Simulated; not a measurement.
# ScS, a composed functional: a self-consistent calculation at fixed positions

Program: an electronic-structure code (development build), plane waves with its own PAW datasets. The cell is strained, with displaced atoms. It was generated, and needn't be a real material.

## Input

Lengths are in Å, energies in eV and positions fractional. Keys for the starting density, mixing and convergence are left out.

```yaml
crystal:
  lattice:
    - [0.073977, 2.604041, 2.568827]
    - [2.700984, 0.059404, 2.583401]
    - [2.694932, 2.612563, 0.065455]
  atoms:
    - { symbol: Sc, position: [0.560095, 0.444996, 0.560373] }
    - { symbol: S, position: [0.005769, 0.989119, 0.035633] }
kpoints:
  mp_grid: { grid: [4, 4, 4], shift: [0, 0, 0] }
magnetization:
  spin_polarized: false
scf:
  occupations: { method: fermi_dirac }
hamiltonian:
  pseudopotentials: { kind: paw }
  xc: { preset: r2scan0, exx: 0.373 }
basis:
  ecutwfc: 500
```

## Result

The hybrid ran on the mesh above. Its free energy and density were then corrected to a 6×6×6 mesh, by adding the change that an r2SCAN run showed between the two meshes.

- Free energy: -3048.9726 eV per cell, -1524.4863 eV per atom (its zero depends on the PAW datasets)
- Valence electrons: 17
- k-points at the start of the run: 36
- Spin: not polarised

Electrons near each atom are the smooth valence density's integral over a sphere (radii in Å: Sc 1.40, S 1.32). The spheres may overlap, only waves up to 11 Å⁻¹ are summed, and the values aren't ionic charges.

| Atom | Electrons |
|---|---|
| Sc 1 | 9.64 |
| S 2 | 5.65 |

Long-wave Fourier components of the smooth valence density, as its integral over the cell times exp(-iG·r), in electrons:

| h k l | d, Å | Re | Im |
|---|---|---|---|
| 1 1 1 | 3.070 | -3.11 | 2.05 |
| 0 1 0 | 2.978 | -3.22 | -1.96 |
| 0 0 1 | 2.968 | -3.19 | 1.73 |
| 1 0 0 | 2.958 | -3.14 | 2.23 |
| 0 1 1 | 2.659 | 7.71 | -0.51 |
| 1 0 1 | 2.578 | 5.80 | -4.23 |
| 1 1 0 | 2.542 | 7.18 | -0.11 |
| 1 1 2 | 1.875 | 3.09 | -2.81 |
| 1 2 1 | 1.866 | 4.19 | -0.30 |
| 1 -1 0 | 1.828 | 3.13 | -2.37 |
| 2 1 1 | 1.828 | 2.94 | -2.57 |
| 1 0 -1 | 1.810 | 3.92 | 0.09 |
| 0 1 -1 | 1.793 | 2.93 | 2.35 |
| 1 2 2 | 1.621 | -2.49 | 1.23 |

This state isn't known to be the ground state.
